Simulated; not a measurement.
# Zn2Sr2Sb2, a composed functional: a self-consistent calculation at fixed positions

Program: an electronic-structure code (development build), plane waves with its own PAW datasets. The cell is a known structure type with other elements put in, then strained and with its atoms displaced. It was generated, and needn't be a real material.

## Input

Lengths are in Å, energies in eV and positions fractional. Keys for the starting density, mixing and convergence are left out.

```yaml
crystal:
  lattice:
    - [4.654419, 0.003328, -0.023767]
    - [0.003328, 4.529779, 0.072302]
    - [-0.04062, 0.123571, 7.834933]
  atoms:
    - { symbol: Zn, position: [0.956388, 0.009817, 0.02288] }
    - { symbol: Zn, position: [0.49444, 0.492951, 0.040642] }
    - { symbol: Sr, position: [0.541978, 0.982426, 0.671288] }
    - { symbol: Sr, position: [0.004327, 0.494184, 0.331624] }
    - { symbol: Sb, position: [0.536086, 0.03271, 0.183772] }
    - { symbol: Sb, position: [0.979093, 0.490052, 0.7661] }
kpoints:
  mp_grid: { grid: [4, 4, 3], shift: [0.0, 0.5, 0.0] }
magnetization:
  spin_polarized: false
scf:
  occupations: { method: fermi_dirac, width: 0.1219 }
  lower_state_search: "off"
hamiltonian:
  pseudopotentials: { kind: paw }
  xc: { exchange: b88, correlation: pbe }
basis:
  ecutwfc: 420
```

## Result

- Free energy: -26783.1288 eV per cell, -4463.8548 eV per atom (its zero depends on the PAW datasets)
- Energy extrapolated to zero smearing: -26783.0225 eV per cell
- Valence electrons: 74
- k-points at the start of the run: 24
- Spin: not polarised

Electrons near each atom are the smooth valence density's integral over a sphere (radii in Å: Zn 1.40, Sr 1.40, Sb 1.40). The spheres may overlap, only waves up to 11 Å⁻¹ are summed, and the values aren't ionic charges.

| Atom | Electrons |
|---|---|
| Zn 1 | 11.34 |
| Zn 2 | 11.35 |
| Sr 3 | 8.06 |
| Sr 4 | 8.06 |
| Sb 5 | 13.40 |
| Sb 6 | 13.17 |

Long-wave Fourier components of the smooth valence density, as its integral over the cell times exp(-iG·r), in electrons:

| h k l | d, Å | Re | Im |
|---|---|---|---|
| 0 0 1 | 7.832 | 20.6 | -3.21 |
| 1 0 0 | 4.654 | 0.13 | 8.20 |
| 0 1 0 | 4.528 | -0.32 | -3.68 |
| 1 0 -1 | 4.019 | -3.07 | -8.41 |
| 1 0 1 | 3.983 | -3.95 | 13.8 |
| 0 1 1 | 3.975 | 1.19 | -11.1 |
| 0 0 2 | 3.916 | -6.87 | -13.1 |
| 0 1 -1 | 3.867 | 5.79 | 6.72 |
| 1 1 0 | 3.248 | -10.5 | 5.43 |
| 1 -1 0 | 3.243 | -11.5 | 4.51 |
| 1 -1 -1 | 3.028 | 16.0 | 5.49 |
| 1 1 1 | 3.017 | 21.5 | -1.13 |
| 1 0 -2 | 3.012 | -5.18 | -18.8 |
| 0 1 2 | 3.010 | 2.38 | -13.5 |

This state isn't known to be the ground state.
